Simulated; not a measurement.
# Re8Sc4, a composed functional: a self-consistent calculation at fixed positions

Program: an electronic-structure code (development build), plane waves with its own PAW datasets. The cell matches entry 1522214 of the Crystallography Open Database, at 0.986 times its volume per atom.

## Input

Lengths are in Å, energies in eV and positions fractional. Keys for the starting density, mixing and convergence are left out.

```yaml
crystal:
  lattice:
    - [5.246924, 0.0, 0.0]
    - [-2.623462, 4.54397, 0.0]
    - [0.0, 0.0, 8.552755]
  atoms:
    - { symbol: Re, position: [0.0, 0.0, 0.0] }
    - { symbol: Re, position: [0.0, 0.0, 0.5] }
    - { symbol: Sc, position: [0.3333, 0.6667, 0.063] }
    - { symbol: Sc, position: [0.6666, 0.3333, 0.563] }
    - { symbol: Sc, position: [0.3333, 0.6667, 0.437] }
    - { symbol: Sc, position: [0.6667, 0.3334, 0.937] }
    - { symbol: Re, position: [0.833, 0.666, 0.25] }
    - { symbol: Re, position: [0.167, 0.833, 0.75] }
    - { symbol: Re, position: [0.334, 0.167, 0.25] }
    - { symbol: Re, position: [0.167, 0.334, 0.75] }
    - { symbol: Re, position: [0.833, 0.167, 0.25] }
    - { symbol: Re, position: [0.666, 0.833, 0.75] }
kpoints:
  mp_grid: { grid: [4, 4, 2], shift: [0.0, 0.0, 0.0] }
magnetization:
  spin_polarized: false
scf:
  occupations: { method: fermi_dirac, width: 0.091 }
  lower_state_search: "off"
hamiltonian:
  pseudopotentials: { kind: paw }
  xc: { exchange: rpbe, correlation: vwn5 }
basis:
  ecutwfc: 420
```

## Result

- Free energy: -96404.6435 eV per cell, -8033.7203 eV per atom (its zero depends on the PAW datasets)
- Energy extrapolated to zero smearing: -96404.5005 eV per cell
- Valence electrons: 164
- k-points at the start of the run: 14
- Spin: not polarised

Electrons near each atom are the smooth valence density's integral over a sphere (radii in Å: Re 1.40, Sc 1.40). The spheres may overlap, only waves up to 11 Å⁻¹ are summed, and the values aren't ionic charges.

| Atom | Electrons |
|---|---|
| Re 1 | 13.98 |
| Re 2 | 13.98 |
| Sc 3 | 9.64 |
| Sc 4 | 9.64 |
| Sc 5 | 9.64 |
| Sc 6 | 9.64 |
| Re 7 | 13.98 |
| Re 8 | 13.98 |
| Re 9 | 13.98 |
| Re 10 | 13.98 |
| Re 11 | 13.98 |
| Re 12 | 13.98 |

Long-wave Fourier components of the smooth valence density, as its integral over the cell times exp(-iG·r), in electrons:

| h k l | d, Å | Re | Im |
|---|---|---|---|
| 1 0 0 | 4.544 | 17.2 | 0.00 |
| 0 1 0 | 4.544 | 17.2 | 0.00 |
| 1 -1 0 | 4.544 | 17.2 | -0.01 |
| 0 0 2 | 4.276 | -21.2 | 0.00 |
| 1 0 1 | 4.013 | 7.97 | 0.00 |
| 1 0 -1 | 4.013 | -7.96 | 0.00 |
| 0 1 1 | 4.013 | -7.97 | 0.00 |
| 0 1 -1 | 4.013 | 7.96 | 0.00 |
| 1 -1 1 | 4.013 | -7.96 | 0.00 |
| 1 -1 -1 | 4.013 | 7.96 | 0.00 |
| 0 1 2 | 3.114 | -0.41 | 0.00 |
| 0 1 -2 | 3.114 | -0.40 | 0.00 |
| 1 0 2 | 3.114 | -0.41 | 0.00 |
| 1 0 -2 | 3.114 | -0.40 | 0.00 |

This state isn't known to be the ground state.
